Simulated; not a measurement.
# F6CdPd, a composed functional: a self-consistent calculation at fixed positions

Program: an electronic-structure code (development build), plane waves with its own PAW datasets. The cell matches entry 1537401 of the Crystallography Open Database, at 1.026 times its volume per atom.

## Input

Lengths are in Å, energies in eV and positions fractional. Keys for the starting density, mixing and convergence are left out.

```yaml
crystal:
  lattice:
    - [2.56144983, 1.47885407, 4.837177]
    - [-2.56144983, 1.47885407, 4.837177]
    - [0.0, -2.95770814, 4.837177]
  atoms:
    - { symbol: F, position: [0.25, 0.584, 0.917] }
    - { symbol: F, position: [0.917, 0.25, 0.584] }
    - { symbol: F, position: [0.584, 0.917, 0.25] }
    - { symbol: F, position: [0.75, 0.416, 0.083] }
    - { symbol: F, position: [0.083, 0.75, 0.416] }
    - { symbol: F, position: [0.416, 0.083, 0.75] }
    - { symbol: Cd, position: [0.5, 0.5, 0.5] }
    - { symbol: Pd, position: [0.0, 0.0, 0.0] }
kpoints:
  mp_grid: { grid: [4, 4, 4], shift: [0.5, 0.5, 0.5] }
magnetization:
  spin_polarized: false
scf:
  occupations: { method: fermi_dirac }
  lower_state_search: "off"
hamiltonian:
  pseudopotentials: { kind: paw }
  xc: { exchange: { rpw86: 0.82, rpbe: 0.18 }, correlation: lyp }
basis:
  ecutwfc: 420
```

## Result

- Free energy: -20187.8838 eV per cell, -2523.4855 eV per atom (its zero depends on the PAW datasets)
- Energy extrapolated to zero smearing: -20187.8798 eV per cell
- Valence electrons: 80
- k-points at the start of the run: 12
- Spin: not polarised

Electrons near each atom are the smooth valence density's integral over a sphere (radii in Å: F 0.96, Cd 1.40, Pd 1.40). The spheres may overlap, only waves up to 11 Å⁻¹ are summed, and the values aren't ionic charges.

| Atom | Electrons |
|---|---|
| F 1 | 6.63 |
| F 2 | 6.63 |
| F 3 | 6.63 |
| F 4 | 6.63 |
| F 5 | 6.63 |
| F 6 | 6.63 |
| Cd 7 | 18.95 |
| Pd 8 | 16.95 |

Long-wave Fourier components of the smooth valence density, as its integral over the cell times exp(-iG·r), in electrons:

| h k l | d, Å | Re | Im |
|---|---|---|---|
| 1 1 1 | 4.837 | -1.80 | 0.00 |
| 0 0 1 | 4.243 | -2.05 | 0.00 |
| 0 1 0 | 4.243 | -2.05 | 0.00 |
| 1 0 0 | 4.243 | -2.05 | 0.00 |
| 1 1 0 | 3.785 | 28.2 | 0.00 |
| 0 1 1 | 3.785 | 28.2 | 0.00 |
| 1 0 1 | 3.785 | 28.2 | 0.00 |
| 1 2 1 | 2.808 | 23.5 | 0.00 |
| 2 1 1 | 2.808 | 23.5 | 0.00 |
| 1 1 2 | 2.808 | 23.5 | 0.00 |
| 0 1 -1 | 2.562 | 7.15 | 0.00 |
| 1 0 -1 | 2.562 | 7.15 | 0.00 |
| 1 -1 0 | 2.562 | 7.15 | 0.00 |
| 2 2 1 | 2.429 | -2.11 | 0.00 |

This state isn't known to be the ground state.
